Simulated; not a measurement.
# Se6Ga4, PBE: a self-consistent calculation at fixed positions

Program: an electronic-structure code (development build), plane waves with its own PAW datasets. The cell is strained, with displaced atoms. It was generated, and needn't be a real material.

## Input

Lengths are in Å, energies in eV and positions fractional. Keys for the starting density, mixing and convergence are left out.

```yaml
crystal:
  lattice:
    - [-6.768266, 0.0189, 0.031059]
    - [2.122944, -6.359517, -0.011739]
    - [3.356968, -0.007536, 5.861868]
  atoms:
    - { symbol: Se, position: [0.942964, 0.868384, 0.53304] }
    - { symbol: Se, position: [0.345128, 0.413429, 0.455251] }
    - { symbol: Se, position: [0.605217, 0.862064, 0.796918] }
    - { symbol: Se, position: [0.775357, 0.389226, 0.2383] }
    - { symbol: Ga, position: [0.312085, 0.987238, 0.524885] }
    - { symbol: Ga, position: [0.76771, 0.490982, 0.475296] }
    - { symbol: Ga, position: [0.559523, 0.995901, 0.161494] }
    - { symbol: Ga, position: [0.418164, 0.486151, 0.82664] }
    - { symbol: Se, position: [0.212753, 0.877524, 0.12799] }
    - { symbol: Se, position: [0.031451, 0.36785, 0.856639] }
kpoints:
  mp_grid: { grid: [3, 3, 3], shift: [0.0, 0.5, 0.5] }
magnetization:
  spin_polarized: false
scf:
  occupations: { method: fermi_dirac }
  lower_state_search: "off"
hamiltonian:
  pseudopotentials: { kind: paw }
  xc: pbe
basis:
  ecutwfc: 420
```

## Result

- Free energy: -47947.4099 eV per cell, -4794.7410 eV per atom (its zero depends on the PAW datasets)
- Energy extrapolated to zero smearing: -47947.4070 eV per cell
- Valence electrons: 148
- k-points at the start of the run: 14
- Spin: not polarised

Electrons near each atom are the smooth valence density's integral over a sphere (radii in Å: Se 1.40, Ga 1.40). The spheres may overlap, only waves up to 11 Å⁻¹ are summed, and the values aren't ionic charges.

| Atom | Electrons |
|---|---|
| Se 1 | 15.01 |
| Se 2 | 14.92 |
| Se 3 | 15.06 |
| Se 4 | 15.57 |
| Ga 5 | 12.11 |
| Ga 6 | 12.93 |
| Ga 7 | 12.03 |
| Ga 8 | 11.94 |
| Se 9 | 15.12 |
| Se 10 | 14.92 |

Long-wave Fourier components of the smooth valence density, as the integral over the cell of the density times exp(-iG·r), in electrons:

| h k l | d, Å | Re | Im |
|---|---|---|---|
| 0 1 0 | 6.354 | -3.70 | 3.85 |
| 0 0 1 | 5.877 | -15.0 | -0.22 |
| 1 0 0 | 5.651 | -9.85 | -1.38 |
| 1 0 -1 | 5.610 | -10.0 | -2.59 |
| 1 -1 0 | 4.975 | -7.30 | -7.63 |
| 1 -1 -1 | 4.945 | 9.41 | 2.55 |
| 0 1 -1 | 4.316 | 12.3 | 4.87 |
| 0 1 1 | 4.313 | -1.21 | -6.55 |
| 1 1 0 | 3.732 | -4.69 | -13.9 |
| 1 1 -1 | 3.722 | 3.55 | 7.48 |
| 1 0 1 | 3.356 | 0.81 | -2.24 |
| 1 0 -2 | 3.331 | 17.0 | -16.8 |
| 2 -1 -1 | 3.321 | -12.9 | 24.1 |
| 2 0 -1 | 3.207 | 14.4 | -65.7 |

This state isn't known to be the ground state.
